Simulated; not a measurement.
# RuNaO2, PBE +U with spin-orbit coupling: a self-consistent calculation at fixed positions

Program: an electronic-structure code (development build), plane waves with its own PAW datasets. The cell matches entry 4343904 of the Crystallography Open Database, at 1.048 times its volume per atom.

## Input

Lengths are in Å, energies in eV and positions fractional. Keys for the starting density, mixing and convergence are left out.

```yaml
crystal:
  lattice:
    - [1.533078, 2.655367, 0.0]
    - [-1.533078, 2.655367, 0.0]
    - [0.0, -1.770242, 5.58461]
  atoms:
    - { symbol: Ru, position: [0.5, 0.5, 0.5], spin: 2, spin_axis: [-0.83954, -0.50666, 0.19613] }
    - { symbol: Na, position: [0.0, 0.0, 0.0] }
    - { symbol: O, position: [0.235, 0.235, 0.705] }
    - { symbol: O, position: [0.765, 0.765, 0.295] }
kpoints:
  mp_grid: { grid: [7, 7, 3], shift: [0.5, 0.5, 0.0] }
magnetization:
  noncollinear: true
  spin_orbit: true
scf:
  occupations: { method: fermi_dirac, width: 0.0267 }
hamiltonian:
  pseudopotentials: { kind: paw_fr }
  xc: pbe
  hubbard:
    projectors: all-electron-ortho-atomic
    sites: [{ species: Ru, l: d, u: 4.43, j: 0.85 }]
basis:
  ecutwfc: 420
```

## Result

- Free energy: -8498.8496 eV per cell, -2124.7124 eV per atom (its zero depends on the PAW datasets)
- Energy extrapolated to zero smearing: -8498.8496 eV per cell
- Valence electrons: 37
- k-points at the start of the run: 74
- Spin: spinor wavefunctions
- Total spin moment of the cell: about (0.0, 0.0, -0.1) μB

Electrons near each atom are the smooth valence density's integral over a sphere (radii in Å: Ru 1.40, Na 1.40, O 0.95). The spheres may overlap, only waves up to 11 Å⁻¹ are summed, and the values aren't ionic charges. The spin moments are the program's own, under a smooth weight round each atom that overlaps its neighbours', so an atom can show some of a neighbour's spin and they needn't add up to the total.

| Atom | Electrons | Spin moment (x, y, z), μB |
|---|---|---|
| Ru 1 | 15.25 | 0.00, 0.00, -0.09 |
| Na 2 | 8.43 | 0.00, 0.00, 0.00 |
| O 3 | 5.69 | 0.00, 0.00, -0.01 |
| O 4 | 5.69 | 0.00, 0.00, -0.01 |

Eigenvalues of the Hubbard occupation matrices (spin and orbital together):

- Ru 1 4d: 0.14 0.34 0.35 0.35 0.37 0.98 0.99 0.99 0.99 1.00

Long-wave Fourier components of the smooth valence density, as its integral over the cell times exp(-iG·r), in electrons:

| h k l | d, Å | Re | Im |
|---|---|---|---|
| 0 0 1 | 5.585 | -8.62 | 0.00 |
| 0 0 2 | 2.792 | 8.13 | 0.00 |
| 0 1 0 | 2.623 | -1.33 | 0.00 |
| 1 0 0 | 2.623 | -1.33 | 0.00 |
| 1 1 -1 | 2.623 | -1.33 | 0.00 |
| 0 1 -1 | 2.531 | 6.50 | 0.00 |
| 1 0 -1 | 2.531 | 6.50 | 0.00 |
| 1 1 0 | 2.531 | 6.50 | 0.00 |
| 0 1 1 | 2.243 | 19.2 | 0.00 |
| 1 0 1 | 2.243 | 19.2 | 0.00 |
| 1 1 -2 | 2.243 | 19.2 | 0.00 |
| 1 1 1 | 2.081 | 2.05 | 0.00 |
| 0 1 -2 | 2.081 | 2.05 | 0.00 |
| 1 0 -2 | 2.081 | 2.05 | 0.00 |

This state isn't known to be the ground state.
